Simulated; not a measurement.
# Os4Ga2, a composed functional: a self-consistent calculation at fixed positions

Program: an electronic-structure code (development build), plane waves with its own PAW datasets. The cell is a known structure type with other elements put in, at an estimated volume. It was generated, and needn't be a real material.

## Input

Lengths are in Å, energies in eV and positions fractional. Keys for the starting density, mixing and convergence are left out.

```yaml
crystal:
  lattice:
    - [2.2039644, 3.81737436, 0.0]
    - [-2.2039644, 3.81737436, 0.0]
    - [0.0, 0.0, 5.37552373]
  atoms:
    - { symbol: Os, position: [0.3333, 0.3334, 0.75] }
    - { symbol: Os, position: [0.6666, 0.6667, 0.25] }
    - { symbol: Os, position: [0.0, 0.0, 0.0] }
    - { symbol: Os, position: [0.0, 0.0, 0.5] }
    - { symbol: Ga, position: [0.3333, 0.3334, 0.25] }
    - { symbol: Ga, position: [0.6666, 0.6667, 0.75] }
kpoints:
  mp_grid: { grid: [5, 5, 4], shift: [0.0, 0.0, 0.5] }
magnetization:
  spin_polarized: false
scf:
  occupations: { method: fermi_dirac }
  lower_state_search: "off"
hamiltonian:
  pseudopotentials: { kind: paw }
  xc:
    exchange: { pbe: { weight: 1.0, kappa: 0.956, mu: 0.2578 } }
    correlation: lda
basis:
  ecutwfc: 420
```

## Result

- Free energy: -53810.5317 eV per cell, -8968.4219 eV per atom (its zero depends on the PAW datasets)
- Energy extrapolated to zero smearing: -53810.3830 eV per cell
- Valence electrons: 90
- k-points at the start of the run: 18
- Spin: not polarised

Electrons near each atom are the smooth valence density's integral over a sphere (radii in Å: Os 1.40, Ga 1.40). The spheres may overlap, only waves up to 11 Å⁻¹ are summed, and the values aren't ionic charges.

| Atom | Electrons |
|---|---|
| Os 1 | 14.94 |
| Os 2 | 14.94 |
| Os 3 | 14.82 |
| Os 4 | 14.82 |
| Ga 5 | 12.52 |
| Ga 6 | 12.52 |

Long-wave Fourier components of the smooth valence density, as its integral over the cell times exp(-iG·r), in electrons:

| h k l | d, Å | Re | Im |
|---|---|---|---|
| 0 1 0 | 3.817 | 0.91 | 0.01 |
| 1 0 0 | 3.817 | 0.91 | -0.01 |
| 1 1 0 | 3.817 | 0.92 | 0.00 |
| 0 1 1 | 3.112 | 0.35 | 0.00 |
| 0 1 -1 | 3.112 | -0.35 | 0.00 |
| 1 0 1 | 3.112 | 0.35 | 0.00 |
| 1 0 -1 | 3.112 | -0.35 | 0.00 |
| 1 1 1 | 3.112 | -0.35 | 0.00 |
| 1 1 -1 | 3.112 | 0.35 | 0.00 |
| 0 0 2 | 2.688 | -17.2 | 0.00 |
| 1 -1 0 | 2.204 | 39.2 | 0.02 |
| 1 2 0 | 2.204 | 39.2 | -0.01 |
| 2 1 0 | 2.204 | 39.2 | 0.01 |
| 0 1 2 | 2.198 | 25.6 | 0.00 |

This state isn't known to be the ground state.
